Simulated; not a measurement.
# YSi6, PBE: a self-consistent calculation at fixed positions

Program: an electronic-structure code (development build), plane waves with its own PAW datasets. The cell is a known structure type with other elements put in, at an estimated volume. It was generated, and needn't be a real material.

## Input

Lengths are in Å, energies in eV and positions fractional. Keys for the starting density, mixing and convergence are left out.

```yaml
crystal:
  lattice:
    - [4.949444, 0.0, 0.0]
    - [0.0, 4.949444, 0.0]
    - [0.0, 0.0, 4.949444]
  atoms:
    - { symbol: "Y", position: [0.0, 0.0, 0.0] }
    - { symbol: Si, position: [0.5, 0.5, 0.207] }
    - { symbol: Si, position: [0.5, 0.5, 0.793] }
    - { symbol: Si, position: [0.207, 0.5, 0.5] }
    - { symbol: Si, position: [0.793, 0.5, 0.5] }
    - { symbol: Si, position: [0.5, 0.207, 0.5] }
    - { symbol: Si, position: [0.5, 0.793, 0.5] }
kpoints:
  mp_grid: { grid: [4, 4, 4], shift: [0.5, 0.5, 0.5] }
magnetization:
  spin_polarized: false
scf:
  occupations: { method: fermi_dirac }
  lower_state_search: "off"
hamiltonian:
  pseudopotentials: { kind: paw }
  xc: pbe
basis:
  ecutwfc: 420
```

## Result

- Free energy: -7648.7504 eV per cell, -1092.6786 eV per atom (its zero depends on the PAW datasets)
- Energy extrapolated to zero smearing: -7648.7114 eV per cell
- Valence electrons: 35
- k-points at the start of the run: 4
- Spin: not polarised

Electrons near each atom are the smooth valence density's integral over a sphere (radii in Å: Y 1.40, Si 1.40). The spheres may overlap, only waves up to 11 Å⁻¹ are summed, and the values aren't ionic charges.

| Atom | Electrons |
|---|---|
| Y 1 | 8.63 |
| Si 2 | 4.97 |
| Si 3 | 4.97 |
| Si 4 | 4.97 |
| Si 5 | 4.97 |
| Si 6 | 4.97 |
| Si 7 | 4.97 |

Long-wave Fourier components of the smooth valence density, as its integral over the cell times exp(-iG·r), in electrons:

| h k l | d, Å | Re | Im |
|---|---|---|---|
| 0 0 1 | 4.949 | -1.09 | 0.00 |
| 0 1 0 | 4.949 | -1.09 | 0.00 |
| 1 0 0 | 4.949 | -1.09 | 0.00 |
| 0 1 1 | 3.500 | 7.62 | 0.00 |
| 0 1 -1 | 3.500 | 7.62 | 0.00 |
| 1 0 1 | 3.500 | 7.62 | 0.00 |
| 1 0 -1 | 3.500 | 7.62 | 0.00 |
| 1 1 0 | 3.500 | 7.62 | 0.00 |
| 1 -1 0 | 3.500 | 7.62 | 0.00 |
| 1 1 1 | 2.858 | 6.19 | 0.00 |
| 1 1 -1 | 2.858 | 6.19 | 0.00 |
| 1 -1 1 | 2.858 | 6.19 | 0.00 |
| 1 -1 -1 | 2.858 | 6.19 | 0.00 |
| 0 0 2 | 2.475 | 5.61 | 0.00 |

This state isn't known to be the ground state.
